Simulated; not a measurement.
# NaO2Rh, PBE: a self-consistent calculation at fixed positions

Program: an electronic-structure code (development build), plane waves with its own PAW datasets. The cell is strained, with displaced atoms. It was generated, and needn't be a real material.

## Input

Lengths are in Å, energies in eV and positions fractional. Keys for the starting density, mixing and convergence are left out.

```yaml
crystal:
  lattice:
    - [3.26123, -0.071414, -0.117164]
    - [-1.692461, 2.653626, 0.122383]
    - [-0.154571, -1.622157, 5.219986]
  atoms:
    - { symbol: Na, position: [0.933839, 0.936852, 0.997115] }
    - { symbol: O, position: [0.214326, 0.454207, 0.694496] }
    - { symbol: O, position: [0.764667, 0.568627, 0.279522] }
    - { symbol: Rh, position: [0.451835, 0.958424, 0.485079] }
kpoints:
  mp_grid: { grid: [7, 7, 4], shift: [0.5, 0.5, 0.5] }
magnetization:
  spin_polarized: true
  magnetic_field: -8.41
scf:
  occupations: { method: cold, width: 0.1397 }
hamiltonian:
  pseudopotentials: { kind: paw }
  xc: pbe
basis:
  ecutwfc: 420
```

## Result

- Free energy: -9023.1372 eV per cell, -2255.7843 eV per atom (its zero depends on the PAW datasets)
- Energy extrapolated to zero smearing: -9023.1372 eV per cell
- Valence electrons: 38
- k-points at the start of the run: 98
- Spin: collinear, with every site's spin moment under 0.01 μB

Electrons near each atom are the smooth valence density's integral over a sphere (radii in Å: Na 1.40, O 0.95, Rh 1.40). The spheres may overlap, only waves up to 11 Å⁻¹ are summed, and the values aren't ionic charges.

| Atom | Electrons |
|---|---|
| Na 1 | 8.62 |
| O 2 | 5.64 |
| O 3 | 5.66 |
| Rh 4 | 16.48 |

Long-wave Fourier components of the smooth valence density, as the integral over the cell of the density times exp(-iG·r), in electrons:

| h k l | d, Å | Re | Im |
|---|---|---|---|
| 0 0 1 | 5.248 | -9.22 | -1.44 |
| 1 -1 0 | 2.815 | -1.87 | -0.07 |
| 1 0 0 | 2.655 | -2.07 | -0.17 |
| 0 0 2 | 2.624 | 8.57 | 0.84 |
| 1 0 -1 | 2.591 | 6.91 | 4.49 |
| 1 -1 1 | 2.582 | 7.68 | -0.25 |
| 0 1 -1 | 2.560 | -4.03 | 0.91 |
| 0 1 0 | 2.515 | 7.09 | 5.25 |
| 1 -1 -1 | 2.390 | 21.1 | -0.07 |
| 1 0 1 | 2.195 | 18.3 | 6.24 |
| 0 1 -2 | 2.133 | 18.8 | 1.01 |
| 1 0 -2 | 2.091 | 0.21 | 0.98 |
| 0 1 1 | 2.058 | 2.02 | -0.20 |
| 1 -1 2 | 2.015 | 0.50 | -0.68 |

This state isn't known to be the ground state.
